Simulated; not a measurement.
# Na2Au4, PBE: a self-consistent calculation at fixed positions

Program: an electronic-structure code (development build), plane waves with its own PAW datasets. The cell is strained, with displaced atoms. It was generated, and needn't be a real material.

## Input

Lengths are in Å, energies in eV and positions fractional. Keys for the starting density, mixing and convergence are left out.

```yaml
crystal:
  lattice:
    - [-0.003778, 3.910802, 3.96646]
    - [3.93365, 0.012082, 3.9506]
    - [3.955438, 3.91673, -0.009706]
  atoms:
    - { symbol: Na, position: [0.99804, 0.993477, 0.003766] }
    - { symbol: Na, position: [0.257714, 0.247253, 0.235965] }
    - { symbol: Au, position: [0.596868, 0.627285, 0.626853] }
    - { symbol: Au, position: [0.131247, 0.637944, 0.613568] }
    - { symbol: Au, position: [0.620533, 0.63224, 0.127587] }
    - { symbol: Au, position: [0.624775, 0.14565, 0.620671] }
kpoints:
  mp_grid: { grid: [4, 4, 4], shift: [0.5, 0.0, 0.0] }
magnetization:
  spin_polarized: false
scf:
  occupations: { method: fermi_dirac }
  lower_state_search: "off"
hamiltonian:
  pseudopotentials: { kind: paw }
  xc: pbe
basis:
  ecutwfc: 420
```

## Result

- Free energy: -55572.0780 eV per cell, -9262.0130 eV per atom (its zero depends on the PAW datasets)
- Energy extrapolated to zero smearing: -55572.0590 eV per cell
- Valence electrons: 94
- k-points at the start of the run: 32
- Spin: not polarised

Electrons near each atom are the smooth valence density's integral over a sphere (radii in Å: Na 1.40, Au 1.40). The spheres may overlap, only waves up to 11 Å⁻¹ are summed, and the values aren't ionic charges.

| Atom | Electrons |
|---|---|
| Na 1 | 8.28 |
| Na 2 | 8.29 |
| Au 3 | 17.92 |
| Au 4 | 17.91 |
| Au 5 | 17.88 |
| Au 6 | 17.90 |

Long-wave Fourier components of the smooth valence density, as its integral over the cell times exp(-iG·r), in electrons:

| h k l | d, Å | Re | Im |
|---|---|---|---|
| 0 0 1 | 4.563 | -14.4 | 12.7 |
| 1 0 0 | 4.553 | -16.7 | 11.2 |
| 1 1 1 | 4.548 | -18.0 | -10.2 |
| 0 1 0 | 4.529 | -13.7 | 14.4 |
| 1 1 0 | 3.963 | 5.59 | 0.60 |
| 0 1 1 | 3.946 | 1.85 | -0.75 |
| 1 0 1 | 3.908 | 2.09 | -0.17 |
| 1 0 -1 | 2.806 | 12.7 | 1.86 |
| 1 2 1 | 2.788 | 13.0 | -0.33 |
| 2 1 1 | 2.785 | 13.4 | -3.37 |
| 1 1 2 | 2.783 | 12.8 | -0.56 |
| 0 1 -1 | 2.780 | 12.8 | 0.30 |
| 1 -1 0 | 2.770 | 12.6 | 0.37 |
| 2 1 0 | 2.390 | 17.0 | 20.9 |

This state isn't known to be the ground state.
